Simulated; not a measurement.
# N2H12B2, a composed functional: a self-consistent calculation at fixed positions

Program: an electronic-structure code (development build), plane waves with its own PAW datasets. The cell is disordered. It was generated, and needn't be a real material.

## Input

Lengths are in Å, energies in eV and positions fractional. Keys for the starting density, mixing and convergence are left out.

```yaml
crystal:
  lattice:
    - [5.237284, 3.594939, 0.908151]
    - [-1.311281, 3.987984, 0.780417]
    - [-0.295792, -0.195963, 5.671498]
  atoms:
    - { symbol: "N", position: [0.868048, 0.344965, 0.543344] }
    - { symbol: "N", position: [0.436219, 0.330113, 0.693909] }
    - { symbol: H, position: [0.081653, 0.530187, 0.732008] }
    - { symbol: H, position: [0.762262, 0.200862, 0.231554] }
    - { symbol: H, position: [0.208733, 0.74297, 0.470268] }
    - { symbol: H, position: [0.620215, 0.634837, 0.221754] }
    - { symbol: H, position: [0.657272, 0.97016, 0.485316] }
    - { symbol: H, position: [0.369713, 0.969147, 0.201923] }
    - { symbol: B, position: [0.223837, 0.542577, 0.109837] }
    - { symbol: B, position: [0.805921, 0.898201, 0.921389] }
    - { symbol: H, position: [0.675852, 0.469335, 0.873159] }
    - { symbol: H, position: [0.077745, 0.106763, 0.256974] }
    - { symbol: H, position: [0.077855, 0.155942, 0.934353] }
    - { symbol: H, position: [0.455233, 0.838268, 0.912987] }
    - { symbol: H, position: [0.203393, 0.058125, 0.648701] }
    - { symbol: H, position: [0.934285, 0.808338, 0.375375] }
kpoints:
  mp_grid: { grid: [3, 5, 3], shift: [0.0, 0.0, 0.0] }
magnetization:
  spin_polarized: false
scf:
  occupations: { method: fermi_dirac, width: 0.0156 }
  lower_state_search: "off"
hamiltonian:
  pseudopotentials: { kind: paw }
  xc: { exchange: rpw86, correlation: lyp }
basis:
  ecutwfc: 420
```

## Result

- Free energy: -1252.0298 eV per cell, -78.2519 eV per atom (its zero depends on the PAW datasets)
- Energy extrapolated to zero smearing: -1252.0275 eV per cell
- Valence electrons: 28
- k-points at the start of the run: 23
- Spin: not polarised

Electrons near each atom are the smooth valence density's integral over a sphere (radii in Å: N 1.02, H 0.66, B 1.15). The spheres may overlap, only waves up to 11 Å⁻¹ are summed, and the values aren't ionic charges.

| Atom | Electrons |
|---|---|
| N 1 | 4.14 |
| N 2 | 4.13 |
| H 3 | 0.44 |
| H 4 | 0.45 |
| H 5 | 0.46 |
| H 6 | 0.45 |
| H 7 | 0.42 |
| H 8 | 0.47 |
| B 9 | 1.89 |
| B 10 | 1.90 |
| H 11 | 0.44 |
| H 12 | 0.45 |
| H 13 | 0.47 |
| H 14 | 0.44 |
| H 15 | 0.43 |
| H 16 | 0.45 |

Long-wave Fourier components of the smooth valence density, as its integral over the cell times exp(-iG·r), in electrons:

| h k l | d, Å | Re | Im |
|---|---|---|---|
| 1 0 0 | 6.121 | 0.74 | 0.97 |
| 0 0 1 | 5.601 | -2.45 | 3.73 |
| 1 0 1 | 4.199 | -1.54 | -4.18 |
| 1 0 -1 | 4.068 | -1.47 | 0.47 |
| 0 1 0 | 4.029 | -2.39 | -4.41 |
| 1 1 0 | 3.930 | 1.45 | 0.70 |
| 0 1 1 | 3.531 | 5.70 | 1.76 |
| 1 1 1 | 3.503 | -3.36 | 1.30 |
| 0 1 -1 | 3.061 | -1.85 | 5.57 |
| 2 0 0 | 3.061 | -0.26 | 3.76 |
| 1 1 -1 | 2.991 | 1.01 | 1.99 |
| 1 -1 0 | 2.991 | -0.33 | -0.08 |
| 2 1 0 | 2.872 | 2.99 | -3.00 |
| 0 0 2 | 2.800 | 0.04 | -2.62 |

This state isn't known to be the ground state.
